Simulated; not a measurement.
# Ba2Fe4S6Se, PBE: a self-consistent calculation at fixed positions

Program: an electronic-structure code (development build), plane waves with its own PAW datasets. The cell is a crystal's, with a point defect. It was generated, and needn't be a real material.

## Input

Lengths are in Å, energies in eV and positions fractional. Keys for the starting density, mixing and convergence are left out.

```yaml
crystal:
  lattice:
    - [4.702533, 6.107572, 0.172804]
    - [4.328706, -5.814898, 0.066266]
    - [-0.143875, -0.050197, -5.439139]
  atoms:
    - { symbol: Ba, position: [0.672306, 0.269993, 0.737136] }
    - { symbol: Ba, position: [0.326742, 0.67091, 0.239185] }
    - { symbol: Fe, position: [0.843688, 0.839304, 0.986801] }
    - { symbol: Fe, position: [0.145601, 0.16019, 0.503982] }
    - { symbol: Fe, position: [0.150338, 0.162546, 0.039006] }
    - { symbol: Fe, position: [0.83503, 0.847586, 0.507208] }
    - { symbol: S, position: [0.592784, 0.842148, 0.750862] }
    - { symbol: S, position: [0.423319, 0.16234, 0.269982] }
    - { symbol: S, position: [0.825731, 0.567173, 0.245115] }
    - { symbol: S, position: [0.206961, 0.412181, 0.761017] }
    - { symbol: S, position: [0.101796, 0.899598, 0.774121] }
    - { symbol: S, position: [0.837564, 0.124516, 0.254048] }
    - { symbol: Se, position: [0.616055, 0.020056, 0.169231] }
kpoints:
  mp_grid: { grid: [3, 3, 4], shift: [0.5, 0.0, 0.5] }
magnetization:
  spin_polarized: false
scf:
  occupations: { method: gaussian, width: 0.0755 }
  lower_state_search: "off"
hamiltonian:
  pseudopotentials: { kind: paw }
  xc: pbe
total_charge: -1
basis:
  ecutwfc: 420
```

## Result

- Free energy: -40692.7889 eV per cell, -3130.2145 eV per atom (its zero depends on the PAW datasets)
- Energy extrapolated to zero smearing: -40692.7561 eV per cell
- Valence electrons: 137
- k-points at the start of the run: 18
- Spin: not polarised

Electrons near each atom are the smooth valence density's integral over a sphere (radii in Å: Ba 1.40, Fe 1.40, S 1.32, Se 1.40). The spheres may overlap, only waves up to 11 Å⁻¹ are summed, and the values aren't ionic charges.

| Atom | Electrons |
|---|---|
| Ba 1 | 7.41 |
| Ba 2 | 7.37 |
| Fe 3 | 15.82 |
| Fe 4 | 15.69 |
| Fe 5 | 15.67 |
| Fe 6 | 15.66 |
| S 7 | 5.47 |
| S 8 | 5.60 |
| S 9 | 5.25 |
| S 10 | 5.39 |
| S 11 | 5.44 |
| S 12 | 6.58 |
| Se 13 | 16.46 |

Long-wave Fourier components of the smooth valence density, as its integral over the cell times exp(-iG·r), in electrons:

| h k l | d, Å | Re | Im |
|---|---|---|---|
| 1 0 0 | 7.411 | 17.2 | 12.6 |
| 0 1 0 | 6.975 | 46.2 | -4.45 |
| 1 -1 0 | 5.952 | 37.5 | 13.0 |
| 0 0 1 | 5.433 | 6.72 | -13.4 |
| 1 1 0 | 4.504 | -24.3 | 13.2 |
| 1 0 -1 | 4.496 | -6.75 | -5.48 |
| 0 1 -1 | 4.352 | 8.16 | 10.4 |
| 1 0 1 | 4.276 | -0.45 | 10.8 |
| 0 1 1 | 4.223 | 1.64 | -7.65 |
| 1 -1 -1 | 4.044 | -10.8 | -7.71 |
| 1 -1 1 | 3.982 | 0.75 | 12.4 |
| 2 -1 0 | 3.719 | 40.4 | -14.6 |
| 2 0 0 | 3.706 | -24.3 | -13.3 |
| 1 1 -1 | 3.560 | -5.36 | -2.35 |

This state isn't known to be the ground state.
